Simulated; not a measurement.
# Cr2F6, PBEsol: a self-consistent calculation at fixed positions

Program: an electronic-structure code (development build), plane waves with its own PAW datasets. The cell is strained, with displaced atoms. It was generated, and needn't be a real material.

## Input

Lengths are in Å, energies in eV and positions fractional. Keys for the starting density, mixing and convergence are left out.

```yaml
crystal:
  lattice:
    - [4.793636, -0.103395, 0.006804]
    - [-2.420392, 1.424694, 4.445469]
    - [2.48636, -4.222853, 0.019736]
  atoms:
    - { symbol: Cr, position: [0.043801, 0.005704, 0.995218], spin: 3.0 }
    - { symbol: Cr, position: [0.478122, 0.488216, 0.496611], spin: 3.0 }
    - { symbol: F, position: [0.892869, 0.732924, 0.262381], spin: 0.0 }
    - { symbol: F, position: [0.196037, 0.743247, 0.636704], spin: 0.0 }
    - { symbol: F, position: [0.626599, 0.741838, 0.896628], spin: 0.0 }
    - { symbol: F, position: [0.093556, 0.243103, 0.761368], spin: 0.0 }
    - { symbol: F, position: [0.754722, 0.244113, 0.377263], spin: 0.0 }
    - { symbol: F, position: [0.400849, 0.238781, 0.059833], spin: 0.0 }
kpoints:
  mp_grid: { grid: [5, 4, 5], shift: [0.0, 0.5, 0.0] }
magnetization:
  spin_polarized: true
scf:
  occupations: { method: fermi_dirac }
hamiltonian:
  pseudopotentials: { kind: paw }
  xc: pbesol
basis:
  ecutwfc: 420
```

## Result

- Free energy: -11503.5712 eV per cell, -1437.9464 eV per atom (its zero depends on the PAW datasets)
- Energy extrapolated to zero smearing: -11503.5644 eV per cell
- Valence electrons: 70
- k-points at the start of the run: 50
- Spin: collinear
- Total spin moment of the cell: about 6.0 μB

Electrons near each atom are the smooth valence density's integral over a sphere (radii in Å: Cr 1.40, F 0.96). The spheres may overlap, only waves up to 11 Å⁻¹ are summed, and the values aren't ionic charges. The spin moments are the program's own, from other spheres that don't overlap.

| Atom | Electrons | Spin moment, μB |
|---|---|---|
| Cr 1 | 15.34 | 2.00 |
| Cr 2 | 13.85 | 2.45 |
| F 3 | 6.72 | 0.03 |
| F 4 | 6.81 | 0.04 |
| F 5 | 6.69 | 0.01 |
| F 6 | 6.74 | 0.02 |
| F 7 | 6.73 | 0.03 |
| F 8 | 6.81 | 0.04 |

Long-wave Fourier components of the smooth valence density, as its integral over the cell times exp(-iG·r), in electrons:

| h k l | d, Å | Re | Im |
|---|---|---|---|
| 0 1 0 | 4.454 | -0.28 | -1.19 |
| 1 -1 1 | 4.028 | 1.84 | -1.25 |
| 0 0 1 | 3.988 | 2.16 | 1.93 |
| 1 0 0 | 3.899 | 2.52 | -2.66 |
| 1 0 1 | 3.586 | 22.1 | -0.93 |
| 0 1 -1 | 3.524 | 22.8 | -1.56 |
| 1 -1 0 | 3.483 | 22.3 | -4.34 |
| 0 1 1 | 2.617 | 14.8 | -0.14 |
| 1 -2 1 | 2.615 | 15.3 | -1.27 |
| 1 1 0 | 2.582 | 13.0 | 0.49 |
| 1 -1 2 | 2.450 | 6.46 | -0.03 |
| 2 -1 1 | 2.395 | 0.18 | -1.96 |
| 1 0 -1 | 2.360 | -1.09 | -2.97 |
| 1 1 1 | 2.266 | -2.07 | -4.81 |

This state isn't known to be the ground state.
